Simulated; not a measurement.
# BeSeMn2Ir2, a composed functional: a self-consistent calculation at fixed positions

Program: an electronic-structure code (development build), plane waves with its own PAW datasets. The cell is a stack of two films. It was generated, and needn't be a real material.

## Input

Lengths are in Å, energies in eV and positions fractional. Keys for the starting density, mixing and convergence are left out.

```yaml
crystal:
  lattice:
    - [3.76745, 0.069111, 0.02751]
    - [0.069111, 3.884971, 0.015966]
    - [0.049633, 0.028805, 6.880523]
  atoms:
    - { symbol: Be, position: [0.213426, 0.447585, 0.136246] }
    - { symbol: Se, position: [0.74711, 0.374742, 0.236282] }
    - { symbol: Mn, position: [0.414503, 0.676675, 0.80153] }
    - { symbol: Mn, position: [0.851405, 0.178463, 0.775732] }
    - { symbol: Ir, position: [0.45047, 0.174239, 0.53518] }
    - { symbol: Ir, position: [0.914372, 0.782837, 0.535436] }
kpoints:
  mp_grid: { grid: [5, 5, 3], shift: [0.5, 0.5, 0.0] }
magnetization:
  spin_polarized: false
scf:
  occupations: { method: fermi_dirac, width: 0.0271 }
  lower_state_search: "off"
hamiltonian:
  pseudopotentials: { kind: paw }
  xc: { exchange: { rpw86: 0.8, pbe: 0.2 }, correlation: pbesol }
basis:
  ecutwfc: 420
```

## Result

- Free energy: -37460.7831 eV per cell, -6243.4638 eV per atom (its zero depends on the PAW datasets)
- Energy extrapolated to zero smearing: -37460.7728 eV per cell
- Valence electrons: 82
- k-points at the start of the run: 38
- Spin: not polarised

Electrons near each atom are the smooth valence density's integral over a sphere (radii in Å: Be 1.31, Se 1.40, Mn 1.40, Ir 1.40). The spheres may overlap, only waves up to 11 Å⁻¹ are summed, and the values aren't ionic charges.

| Atom | Electrons |
|---|---|
| Be 1 | 2.26 |
| Se 2 | 15.38 |
| Mn 3 | 14.48 |
| Mn 4 | 14.95 |
| Ir 5 | 16.40 |
| Ir 6 | 16.32 |

Long-wave Fourier components of the smooth valence density, as its integral over the cell times exp(-iG·r), in electrons:

| h k l | d, Å | Re | Im |
|---|---|---|---|
| 0 0 1 | 6.880 | -20.7 | 17.7 |
| 0 1 0 | 3.883 | -1.70 | -8.01 |
| 1 0 0 | 3.765 | -4.24 | 17.3 |
| 0 0 2 | 3.440 | -11.2 | -2.19 |
| 0 1 1 | 3.393 | -17.4 | 10.1 |
| 0 1 -1 | 3.370 | -0.97 | -10.6 |
| 1 0 1 | 3.323 | 6.28 | -4.67 |
| 1 0 -1 | 3.283 | -7.95 | 0.64 |
| 1 1 0 | 2.753 | 15.7 | 1.15 |
| 1 -1 0 | 2.656 | -7.62 | -3.72 |
| 0 1 2 | 2.585 | 8.01 | 6.77 |
| 1 1 1 | 2.570 | 9.59 | -7.94 |
| 0 1 -2 | 2.565 | 14.7 | 10.9 |
| 1 0 2 | 2.558 | 3.31 | -14.2 |

This state isn't known to be the ground state.
